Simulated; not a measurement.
# PbAuHo, a composed functional: a self-consistent calculation at fixed positions

Program: an electronic-structure code (development build), plane waves with its own PAW datasets. The cell is strained, with displaced atoms. It was generated, and needn't be a real material.

## Input

Lengths are in Å, energies in eV and positions fractional. Keys for the starting density, mixing and convergence are left out.

```yaml
crystal:
  lattice:
    - [-0.000276, 3.361083, 3.360873]
    - [3.358821, 0.000837, 3.35976]
    - [3.360194, 3.361343, -0.000536]
  atoms:
    - { symbol: Pb, position: [0.098766, 0.930396, 0.965033] }
    - { symbol: Au, position: [0.213926, 0.298762, 0.323836] }
    - { symbol: Ho, position: [0.52132, 0.561896, 0.494858] }
kpoints:
  mp_grid: { grid: [5, 5, 5], shift: [0.0, 0.0, 0.0] }
magnetization:
  spin_polarized: false
scf:
  occupations: { method: fermi_dirac, width: 0.0307 }
  lower_state_search: "off"
hamiltonian:
  pseudopotentials: { kind: paw }
  xc: { exchange: b88, correlation: pbe }
basis:
  ecutwfc: 420
```

## Result

- Free energy: -36489.0182 eV per cell, -12163.0061 eV per atom (its zero depends on the PAW datasets)
- Energy extrapolated to zero smearing: -36488.9537 eV per cell
- Valence electrons: 54
- k-points at the start of the run: 63
- Spin: not polarised

Electrons near each atom are the smooth valence density's integral over a sphere (radii in Å: Pb 1.40, Au 1.40, Ho 1.40). The spheres may overlap, only waves up to 11 Å⁻¹ are summed, and the values aren't ionic charges.

| Atom | Electrons |
|---|---|
| Pb 1 | 12.35 |
| Au 2 | 18.17 |
| Ho 3 | 19.09 |

Long-wave Fourier components of the smooth valence density, as its integral over the cell times exp(-iG·r), in electrons:

| h k l | d, Å | Re | Im |
|---|---|---|---|
| 0 0 1 | 3.881 | -12.9 | -11.1 |
| 1 0 0 | 3.881 | -4.78 | -17.1 |
| 1 1 1 | 3.880 | 2.78 | 19.8 |
| 0 1 0 | 3.879 | -10.3 | -3.47 |
| 1 0 1 | 3.361 | 9.74 | -1.73 |
| 1 1 0 | 3.361 | 8.07 | -7.80 |
| 0 1 1 | 3.360 | 11.1 | 8.91 |
| 2 1 1 | 2.377 | 22.5 | -12.5 |
| 1 0 -1 | 2.377 | 21.9 | -0.22 |
| 1 1 2 | 2.376 | 20.4 | -11.3 |
| 0 1 -1 | 2.376 | 24.8 | -2.02 |
| 1 -1 0 | 2.376 | 21.4 | 2.64 |
| 1 2 1 | 2.375 | 18.1 | -13.0 |
| 2 1 0 | 2.027 | -5.72 | 9.75 |

This state isn't known to be the ground state.
